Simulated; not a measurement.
# Cd2I4, r2SCAN: a self-consistent calculation at fixed positions

Program: an electronic-structure code (development build), plane waves with its own PAW datasets. The cell is disordered. It was generated, and needn't be a real material.

## Input

Lengths are in Å, energies in eV and positions fractional. Keys for the starting density, mixing and convergence are left out.

```yaml
crystal:
  lattice:
    - [6.072561, -0.499492, 0.667521]
    - [0.948046, 6.093009, -0.391099]
    - [1.592684, 0.701963, 6.479371]
  atoms:
    - { symbol: Cd, position: [0.883057, 0.952962, 0.468022] }
    - { symbol: Cd, position: [0.323965, 0.76984, 0.673823] }
    - { symbol: I, position: [0.143571, 0.442129, 0.369446] }
    - { symbol: I, position: [0.699879, 0.595375, 0.187495] }
    - { symbol: I, position: [0.562384, 0.111085, 0.052698] }
    - { symbol: I, position: [0.118699, 0.266096, 0.872148] }
kpoints:
  mp_grid: { grid: [3, 3, 3], shift: [0.0, 0.0, 0.5] }
magnetization:
  spin_polarized: false
scf:
  occupations: { method: cold, width: 0.0695 }
  lower_state_search: "off"
hamiltonian:
  pseudopotentials: { kind: paw }
  xc: r2scan
basis:
  ecutwfc: 500
```

## Result

- Free energy: -46646.3549 eV per cell, -7774.3925 eV per atom (its zero depends on the PAW datasets)
- Energy extrapolated to zero smearing: -46646.3537 eV per cell
- Valence electrons: 108
- k-points at the start of the run: 14
- Spin: not polarised

Electrons near each atom are the smooth valence density's integral over a sphere (radii in Å: Cd 1.40, I 1.40). The spheres may overlap, only waves up to 11 Å⁻¹ are summed, and the values aren't ionic charges.

| Atom | Electrons |
|---|---|
| Cd 1 | 18.47 |
| Cd 2 | 18.46 |
| I 3 | 15.00 |
| I 4 | 14.99 |
| I 5 | 14.99 |
| I 6 | 14.99 |

Long-wave Fourier components of the smooth valence density, as the integral over the cell of the density times exp(-iG·r), in electrons:

| h k l | d, Å | Re | Im |
|---|---|---|---|
| 0 0 1 | 6.317 | -5.91 | -6.38 |
| 0 1 0 | 6.154 | 3.13 | 1.79 |
| 1 0 0 | 5.777 | 6.87 | -5.78 |
| 1 0 1 | 5.197 | 7.10 | 6.74 |
| 0 1 1 | 4.548 | -6.70 | -9.73 |
| 1 1 0 | 4.301 | -8.68 | 1.99 |
| 0 1 -1 | 4.281 | -0.12 | -35.9 |
| 1 1 1 | 4.153 | -6.38 | 2.84 |
| 1 -1 0 | 4.128 | 1.16 | 22.6 |
| 1 -1 1 | 3.811 | -16.4 | -28.9 |
| 1 0 -1 | 3.701 | -43.4 | 6.02 |
| 1 0 2 | 3.258 | 18.5 | 45.2 |
| 1 -1 -1 | 3.184 | 2.59 | -2.72 |
| 1 1 -1 | 3.159 | -29.2 | -25.7 |

This state isn't known to be the ground state.
